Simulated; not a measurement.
# NaScTe2, PBE: a self-consistent calculation at fixed positions

Program: an electronic-structure code (development build), plane waves with its own PAW datasets. The cell is strained, with displaced atoms. It was generated, and needn't be a real material.

## Input

Lengths are in Å, energies in eV and positions fractional. Keys for the starting density, mixing and convergence are left out.

```yaml
crystal:
  lattice:
    - [4.280741, 0.016189, -0.018144]
    - [-2.12635, 3.703116, -0.024787]
    - [-2.16798, 1.159413, 7.59073]
  atoms:
    - { symbol: Na, position: [0.963748, 0.967395, 0.985054] }
    - { symbol: Sc, position: [0.506521, 0.523438, 0.472508] }
    - { symbol: Te, position: [0.163073, 0.766568, 0.721752] }
    - { symbol: Te, position: [0.780675, 0.165582, 0.296303] }
kpoints:
  mp_grid: { grid: [5, 5, 3], shift: [0.5, 0.0, 0.0] }
magnetization:
  spin_polarized: false
scf:
  occupations: { method: fermi_dirac }
  lower_state_search: "off"
hamiltonian:
  pseudopotentials: { kind: paw }
  xc: pbe
basis:
  ecutwfc: 420
```

## Result

- Free energy: -17586.1864 eV per cell, -4396.5466 eV per atom (its zero depends on the PAW datasets)
- Energy extrapolated to zero smearing: -17586.1852 eV per cell
- Valence electrons: 52
- k-points at the start of the run: 38
- Spin: not polarised

Electrons near each atom are the smooth valence density's integral over a sphere (radii in Å: Na 1.40, Sc 1.40, Te 1.40). The spheres may overlap, only waves up to 11 Å⁻¹ are summed, and the values aren't ionic charges.

| Atom | Electrons |
|---|---|
| Na 1 | 8.22 |
| Sc 2 | 9.51 |
| Te 3 | 14.18 |
| Te 4 | 14.31 |

Long-wave Fourier components of the smooth valence density, as its integral over the cell times exp(-iG·r), in electrons:

| h k l | d, Å | Re | Im |
|---|---|---|---|
| 0 0 1 | 7.592 | -8.08 | -0.43 |
| 0 0 2 | 3.796 | -5.97 | 6.15 |
| 0 1 0 | 3.673 | 6.54 | 3.99 |
| 1 0 0 | 3.662 | 7.53 | 3.34 |
| 1 -1 -1 | 3.647 | -9.79 | -0.23 |
| 1 0 -1 | 3.553 | -6.87 | -5.57 |
| 1 -1 0 | 3.517 | -2.49 | 1.53 |
| 0 1 1 | 3.509 | -7.30 | -1.11 |
| 0 1 -1 | 3.135 | 28.9 | 3.15 |
| 1 -1 -2 | 3.098 | 31.8 | -1.20 |
| 1 0 1 | 3.091 | 28.5 | 4.83 |
| 1 0 -2 | 2.905 | 2.61 | 3.09 |
| 1 -1 1 | 2.873 | 15.0 | -2.23 |
| 0 1 2 | 2.852 | 2.79 | 1.64 |

This state isn't known to be the ground state.
